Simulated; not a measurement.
# ErB2Co3, PBE: a self-consistent calculation at fixed positions

Program: an electronic-structure code (development build), plane waves with its own PAW datasets. The cell is strained, with displaced atoms. It was generated, and needn't be a real material.

## Input

Lengths are in Å, energies in eV and positions fractional. Keys for the starting density, mixing and convergence are left out.

```yaml
crystal:
  lattice:
    - [2.486586, 4.312425, -0.062269]
    - [-2.592432, 4.373535, -0.075901]
    - [0.008235, -0.048189, 3.018404]
  atoms:
    - { symbol: Er, position: [0.042285, 0.956756, 0.043381] }
    - { symbol: B, position: [0.31068, 0.353185, 0.979198] }
    - { symbol: B, position: [0.665087, 0.703448, 0.059287] }
    - { symbol: Co, position: [0.490516, 0.498026, 0.453631] }
    - { symbol: Co, position: [0.504436, 0.007901, 0.482414] }
    - { symbol: Co, position: [0.99625, 0.46223, 0.468133] }
kpoints:
  mp_grid: { grid: [4, 4, 6], shift: [0.5, 0.0, 0.0] }
magnetization:
  spin_polarized: true
scf:
  occupations: { method: fermi_dirac }
hamiltonian:
  pseudopotentials: { kind: paw }
  xc: pbe
basis:
  ecutwfc: 420
```

## Result

- Free energy: -27779.3427 eV per cell, -4629.8904 eV per atom (its zero depends on the PAW datasets)
- Energy extrapolated to zero smearing: -27779.2583 eV per cell
- Valence electrons: 79
- k-points at the start of the run: 48
- Spin: collinear
- Total spin moment of the cell: about 2.9 μB

Electrons near each atom are the smooth valence density's integral over a sphere (radii in Å: Er 1.40, B 1.15, Co 1.39). The spheres may overlap, only waves up to 11 Å⁻¹ are summed, and the values aren't ionic charges. The spin moments are the program's own, from other spheres that don't overlap.

| Atom | Electrons | Spin moment, μB |
|---|---|---|
| Er 1 | 20.18 | 2.69 |
| B 2 | 3.06 | -0.01 |
| B 3 | 3.16 | -0.01 |
| Co 4 | 17.29 | 0.14 |
| Co 5 | 17.41 | 0.04 |
| Co 6 | 17.40 | 0.06 |

Long-wave Fourier components of the smooth valence density, as its integral over the cell times exp(-iG·r), in electrons:

| h k l | d, Å | Re | Im |
|---|---|---|---|
| 0 1 0 | 4.430 | 0.88 | 0.75 |
| 1 1 0 | 4.340 | 0.99 | -1.22 |
| 1 0 0 | 4.338 | 0.54 | -4.90 |
| 0 0 1 | 3.017 | -20.4 | -11.9 |
| 1 2 0 | 2.541 | 1.38 | 8.82 |
| 1 -1 0 | 2.539 | 1.61 | -3.25 |
| 0 1 -1 | 2.518 | 20.6 | 5.71 |
| 1 1 -1 | 2.515 | 22.9 | 4.49 |
| 1 0 -1 | 2.491 | 22.4 | -2.37 |
| 2 1 0 | 2.488 | 3.12 | -9.13 |
| 0 1 1 | 2.470 | 21.8 | 7.57 |
| 1 0 1 | 2.463 | 21.1 | -4.03 |
| 1 1 1 | 2.441 | 21.2 | -1.53 |
| 0 2 0 | 2.215 | 38.8 | 10.1 |

This state isn't known to be the ground state. An open f shell has many self-consistent states, and a run often ends in a higher one.
